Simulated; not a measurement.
# Sb4Pr2Pd2, PBE: a self-consistent calculation at fixed positions

Program: an electronic-structure code (development build), plane waves with its own PAW datasets. The cell is strained, with displaced atoms. It was generated, and needn't be a real material.

## Input

Lengths are in Å, energies in eV and positions fractional. Keys for the starting density, mixing and convergence are left out.

```yaml
crystal:
  lattice:
    - [4.472937, 0.002019, -0.00116]
    - [0.002019, 4.471054, -0.000777]
    - [-0.002544, -0.001705, 9.804389]
  atoms:
    - { symbol: Sb, position: [0.707841, 0.22042, 0.49986] }
    - { symbol: Sb, position: [0.227166, 0.78372, 0.498785] }
    - { symbol: Sb, position: [0.268119, 0.198745, 0.63628] }
    - { symbol: Sb, position: [0.751171, 0.770005, 0.33916] }
    - { symbol: Pr, position: [0.263754, 0.211671, 0.269622], spin: 4.0 }
    - { symbol: Pr, position: [0.759899, 0.701302, 0.75053], spin: -4.0 }
    - { symbol: Pd, position: [0.745786, 0.249608, 0.00924], spin: 4.0 }
    - { symbol: Pd, position: [0.260364, 0.757649, 0.999467], spin: -4.0 }
kpoints:
  mp_grid: { grid: [4, 4, 2], shift: [0.5, 0.5, 0.5] }
magnetization:
  spin_polarized: true
scf:
  occupations: { method: methfessel_paxton, width: 0.0793 }
  lower_state_search: "off"
hamiltonian:
  pseudopotentials: { kind: paw }
  xc: pbe
basis:
  ecutwfc: 420
```

## Result

- Free energy: -53745.6890 eV per cell, -6718.2111 eV per atom (its zero depends on the PAW datasets)
- Valence electrons: 122
- Spin: collinear
- Total spin moment of the cell: about -0.4 μB

Electrons near each atom are the smooth valence density's integral over a sphere (radii in Å: Sb 1.40, Pr 1.40, Pd 1.40). The spheres may overlap, only waves up to 11 Å⁻¹ are summed, and the values aren't ionic charges. The spin moments are the program's own, from other spheres that don't overlap.

| Atom | Electrons | Spin moment, μB |
|---|---|---|
| Sb 1 | 13.73 | 0.00 |
| Sb 2 | 13.78 | 0.00 |
| Sb 3 | 13.74 | 0.00 |
| Sb 4 | 13.45 | -0.02 |
| Pr 5 | 10.57 | 2.05 |
| Pr 6 | 10.46 | -2.25 |
| Pd 7 | 16.97 | -0.01 |
| Pd 8 | 16.97 | 0.00 |

Long-wave Fourier components of the smooth valence density, as its integral over the cell times exp(-iG·r), in electrons:

| h k l | d, Å | Re | Im |
|---|---|---|---|
| 0 0 1 | 9.804 | -11.8 | -2.30 |
| 0 0 2 | 4.902 | 29.4 | -0.20 |
| 1 0 0 | 4.473 | -4.17 | -0.18 |
| 0 1 0 | 4.471 | 9.89 | 0.26 |
| 1 0 -1 | 4.070 | -1.69 | 2.38 |
| 1 0 1 | 4.069 | 3.44 | 2.77 |
| 0 1 -1 | 4.069 | -7.93 | 4.95 |
| 0 1 1 | 4.067 | -5.80 | -0.82 |
| 1 0 -2 | 3.305 | 12.6 | -4.34 |
| 0 1 -2 | 3.304 | 21.3 | -1.52 |
| 1 0 2 | 3.303 | -16.6 | -2.35 |
| 0 1 2 | 3.303 | -13.7 | -4.35 |
| 0 0 3 | 3.268 | 25.6 | 1.48 |
| 1 1 0 | 3.164 | 11.6 | -0.71 |

This state isn't known to be the ground state. An open f shell has many self-consistent states, and a run often ends in a higher one.
